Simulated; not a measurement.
# MoAl2Si2, a composed functional: a self-consistent calculation at fixed positions

Program: an electronic-structure code (development build), plane waves with its own PAW datasets. The cell is a crystal's, with a point defect. It was generated, and needn't be a real material.

## Input

Lengths are in Å, energies in eV and positions fractional. Keys for the starting density, mixing and convergence are left out.

```yaml
crystal:
  lattice:
    - [4.052782, -0.006319, 0.130033]
    - [-2.031863, 3.373952, -0.075943]
    - [0.208047, -0.020185, 6.340074]
  atoms:
    - { symbol: Mo, position: [0.995329, 0.004687, 0.990947] }
    - { symbol: Al, position: [0.302804, 0.662259, 0.628838] }
    - { symbol: Si, position: [0.657394, 0.327091, 0.368436] }
    - { symbol: Al, position: [0.328607, 0.663964, 0.25693] }
    - { symbol: Si, position: [0.644818, 0.319233, 0.744981] }
kpoints:
  mp_grid: { grid: [5, 5, 3], shift: [0.5, 0.0, 0.0] }
magnetization:
  spin_polarized: false
scf:
  occupations: { method: fermi_dirac }
  lower_state_search: "off"
hamiltonian:
  pseudopotentials: { kind: paw }
  xc: { exchange: { pbe: 0.43, b88: 0.57 }, correlation: pbe }
basis:
  ecutwfc: 420
```

## Result

- Free energy: -7314.4770 eV per cell, -1462.8954 eV per atom (its zero depends on the PAW datasets)
- Energy extrapolated to zero smearing: -7314.4115 eV per cell
- Valence electrons: 28
- k-points at the start of the run: 38
- Spin: not polarised

Electrons near each atom are the smooth valence density's integral over a sphere (radii in Å: Mo 1.40, Al 1.40, Si 1.40). The spheres may overlap, only waves up to 11 Å⁻¹ are summed, and the values aren't ionic charges.

| Atom | Electrons |
|---|---|
| Mo 1 | 12.37 |
| Al 2 | 2.45 |
| Si 3 | 3.56 |
| Al 4 | 2.58 |
| Si 5 | 3.67 |

Long-wave Fourier components of the smooth valence density, as its integral over the cell times exp(-iG·r), in electrons:

| h k l | d, Å | Re | Im |
|---|---|---|---|
| 0 0 1 | 6.330 | 8.37 | 0.90 |
| 1 -1 0 | 3.474 | 6.34 | -0.80 |
| 1 0 0 | 3.465 | 6.31 | 1.18 |
| 0 1 0 | 3.371 | 6.51 | -1.51 |
| 0 0 2 | 3.165 | 5.99 | 1.60 |
| 1 -1 1 | 3.124 | 9.20 | 1.23 |
| 1 0 1 | 3.109 | 8.21 | 0.32 |
| 0 1 -1 | 2.983 | 7.72 | -0.35 |
| 1 0 -1 | 2.975 | 8.46 | -0.43 |
| 1 -1 -1 | 2.972 | 7.77 | 0.45 |
| 0 1 1 | 2.967 | 8.53 | 0.56 |
| 1 -1 2 | 2.411 | 6.34 | 1.23 |
| 1 0 2 | 2.400 | 5.73 | 0.32 |
| 0 1 -2 | 2.315 | 5.36 | -0.34 |

This state isn't known to be the ground state.
